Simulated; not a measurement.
# NbO2Li, r2SCAN: a self-consistent calculation at fixed positions

Program: an electronic-structure code (development build), plane waves with its own PAW datasets. The cell is a known structure type with other elements put in, then strained and with its atoms displaced. It was generated, and needn't be a real material.

## Input

Lengths are in Å, energies in eV and positions fractional. Keys for the starting density, mixing and convergence are left out.

```yaml
crystal:
  lattice:
    - [3.02476, 0.003719, 0.037448]
    - [-1.509159, 2.575895, -0.100375]
    - [-1.446311, 0.693754, 5.116936]
  atoms:
    - { symbol: Nb, position: [0.481158, 0.522435, 0.532255] }
    - { symbol: O, position: [0.192162, 0.776716, 0.690433] }
    - { symbol: O, position: [0.772564, 0.267212, 0.264048] }
    - { symbol: Li, position: [0.105586, 0.063925, 0.978843] }
kpoints:
  mp_grid: { grid: [7, 7, 4], shift: [0.5, 0.5, 0.5] }
magnetization:
  spin_polarized: false
scf:
  occupations: { method: fermi_dirac }
  lower_state_search: "off"
hamiltonian:
  pseudopotentials: { kind: paw }
  xc: r2scan
basis:
  ecutwfc: 500
```

## Result

- Free energy: -5907.9298 eV per cell, -1476.9825 eV per atom (its zero depends on the PAW datasets)
- Energy extrapolated to zero smearing: -5907.9181 eV per cell
- Valence electrons: 28
- k-points at the start of the run: 98
- Spin: not polarised

Electrons near each atom are the smooth valence density's integral over a sphere (radii in Å: Nb 1.40, O 0.95, Li 1.40). The spheres may overlap, only waves up to 11 Å⁻¹ are summed, and the values aren't ionic charges.

| Atom | Electrons |
|---|---|
| Nb 1 | 12.40 |
| O 2 | 6.05 |
| O 3 | 5.73 |
| Li 4 | 3.02 |

Long-wave Fourier components of the smooth valence density, as its integral over the cell times exp(-iG·r), in electrons:

| h k l | d, Å | Re | Im |
|---|---|---|---|
| 0 0 1 | 5.154 | -10.0 | 1.90 |
| 0 0 2 | 2.577 | -0.11 | -3.93 |
| 1 0 0 | 2.571 | -2.29 | -1.47 |
| 0 1 0 | 2.565 | -3.77 | 0.04 |
| 1 -1 -1 | 2.545 | -3.86 | -3.26 |
| 1 -1 0 | 2.508 | -0.43 | -0.92 |
| 1 0 -1 | 2.482 | -1.55 | 0.74 |
| 0 1 1 | 2.397 | -0.99 | -2.23 |
| 0 1 -1 | 2.208 | 12.2 | -2.36 |
| 1 0 1 | 2.154 | 11.4 | 0.33 |
| 1 -1 -2 | 2.107 | 11.0 | 1.58 |
| 1 -1 1 | 2.046 | 0.43 | 0.66 |
| 1 0 -2 | 2.006 | -1.16 | -3.24 |
| 0 1 2 | 1.919 | 0.87 | 1.86 |

This state isn't known to be the ground state.
